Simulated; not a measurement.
# Nb6Bi2, PBE: a self-consistent calculation at fixed positions

Program: an electronic-structure code (development build), plane waves with its own PAW datasets. The cell is a known structure type with other elements put in, at an estimated volume. It was generated, and needn't be a real material.

## Input

Lengths are in Å, energies in eV and positions fractional. Keys for the starting density, mixing and convergence are left out.

```yaml
crystal:
  lattice:
    - [5.421958, 0.0, 0.0]
    - [0.0, 5.421958, 0.0]
    - [0.0, 0.0, 5.421958]
  atoms:
    - { symbol: Nb, position: [0.25, 0.0, 0.5] }
    - { symbol: Nb, position: [0.5, 0.75, 0.0] }
    - { symbol: Nb, position: [0.75, 0.0, 0.5] }
    - { symbol: Nb, position: [0.5, 0.25, 0.0] }
    - { symbol: Nb, position: [0.0, 0.5, 0.75] }
    - { symbol: Nb, position: [0.0, 0.5, 0.25] }
    - { symbol: Bi, position: [0.0, 0.0, 0.0] }
    - { symbol: Bi, position: [0.5, 0.5, 0.5] }
kpoints:
  mp_grid: { grid: [4, 4, 4], shift: [0.0, 0.0, 0.0] }
magnetization:
  spin_polarized: false
scf:
  occupations: { method: fermi_dirac, width: 0.0338 }
  lower_state_search: "off"
hamiltonian:
  pseudopotentials: { kind: paw }
  xc: pbe
basis:
  ecutwfc: 420
```

## Result

- Free energy: -52106.6005 eV per cell, -6513.3251 eV per atom (its zero depends on the PAW datasets)
- Energy extrapolated to zero smearing: -52106.5912 eV per cell
- Valence electrons: 108
- k-points at the start of the run: 10
- Spin: not polarised

Electrons near each atom are the smooth valence density's integral over a sphere (radii in Å: Nb 1.40, Bi 1.40). The spheres may overlap, only waves up to 11 Å⁻¹ are summed, and the values aren't ionic charges.

| Atom | Electrons |
|---|---|
| Nb 1 | 11.35 |
| Nb 2 | 11.35 |
| Nb 3 | 11.35 |
| Nb 4 | 11.35 |
| Nb 5 | 11.35 |
| Nb 6 | 11.35 |
| Bi 7 | 13.11 |
| Bi 8 | 13.11 |

Long-wave Fourier components of the smooth valence density, as the integral over the cell of the density times exp(-iG·r), in electrons:

| h k l | d, Å | Re | Im |
|---|---|---|---|
| 0 1 1 | 3.834 | 2.53 | 0.00 |
| 0 1 -1 | 3.834 | 2.53 | 0.00 |
| 1 0 1 | 3.834 | 2.53 | 0.00 |
| 1 0 -1 | 3.834 | 2.53 | 0.00 |
| 1 1 0 | 3.834 | 2.53 | 0.00 |
| 1 -1 0 | 3.834 | 2.53 | 0.00 |
| 0 0 2 | 2.711 | 26.1 | 0.00 |
| 0 2 0 | 2.711 | 26.1 | 0.00 |
| 2 0 0 | 2.711 | 26.1 | 0.00 |
| 0 1 2 | 2.425 | 20.3 | 0.00 |
| 0 1 -2 | 2.425 | 20.3 | 0.00 |
| 0 2 1 | 2.425 | -20.3 | 0.00 |
| 0 2 -1 | 2.425 | -20.3 | 0.00 |
| 1 0 2 | 2.425 | -20.3 | 0.00 |

This state isn't known to be the ground state.
